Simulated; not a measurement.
# Mn2DySi2, PBE: a self-consistent calculation at fixed positions

Program: an electronic-structure code (development build), plane waves with its own PAW datasets. The cell is strained, with displaced atoms. It was generated, and needn't be a real material.

## Input

Lengths are in Å, energies in eV and positions fractional. Keys for the starting density, mixing and convergence are left out.

```yaml
crystal:
  lattice:
    - [-0.039366, 4.043155, -0.013722]
    - [3.915727, -0.039366, -0.048699]
    - [2.003096, 2.020185, -5.315409]
  atoms:
    - { symbol: Mn, position: [0.719048, 0.234824, 0.52273] }
    - { symbol: Mn, position: [0.227269, 0.791228, 0.507512] }
    - { symbol: Dy, position: [0.053094, 0.9869, 0.974801] }
    - { symbol: Si, position: [0.362699, 0.281458, 0.282346] }
    - { symbol: Si, position: [0.635963, 0.567164, 0.768659] }
kpoints:
  mp_grid: { grid: [5, 5, 4], shift: [0.0, 0.0, 0.5] }
magnetization:
  spin_polarized: false
scf:
  occupations: { method: fermi_dirac, width: 0.0886 }
  lower_state_search: "off"
hamiltonian:
  pseudopotentials: { kind: paw }
  xc: pbe
basis:
  ecutwfc: 420
```

## Result

- Free energy: -19671.1673 eV per cell, -3934.2335 eV per atom (its zero depends on the PAW datasets)
- Energy extrapolated to zero smearing: -19670.7781 eV per cell
- Valence electrons: 58
- k-points at the start of the run: 50
- Spin: not polarised

Electrons near each atom are the smooth valence density's integral over a sphere (radii in Å: Mn 1.40, Dy 1.40, Si 1.40). The spheres may overlap, only waves up to 11 Å⁻¹ are summed, and the values aren't ionic charges.

| Atom | Electrons |
|---|---|
| Mn 1 | 14.80 |
| Mn 2 | 15.06 |
| Dy 3 | 17.90 |
| Si 4 | 4.30 |
| Si 5 | 3.71 |

Long-wave Fourier components of the smooth valence density, as the integral over the cell of the density times exp(-iG·r), in electrons:

| h k l | d, Å | Re | Im |
|---|---|---|---|
| 0 0 1 | 5.283 | -9.97 | 5.20 |
| 1 0 1 | 3.785 | 11.2 | -2.17 |
| 1 0 0 | 3.767 | 10.8 | -4.94 |
| 0 1 1 | 3.700 | 8.52 | 3.11 |
| 0 1 0 | 3.641 | 16.6 | -0.14 |
| 1 -1 0 | 2.840 | -6.52 | -10.8 |
| 1 1 1 | 2.784 | -6.11 | -0.34 |
| 1 0 2 | 2.665 | 14.0 | -0.63 |
| 0 1 2 | 2.651 | 13.1 | 4.28 |
| 1 0 -1 | 2.646 | 12.6 | -4.85 |
| 0 0 2 | 2.641 | 28.1 | 0.50 |
| 0 1 -1 | 2.586 | 7.77 | -0.17 |
| 1 -1 -1 | 2.515 | 26.4 | 0.34 |
| 1 -1 1 | 2.488 | 28.0 | 0.17 |

This state isn't known to be the ground state. Spin polarisation was switched off, and a magnetic state may lie much lower.
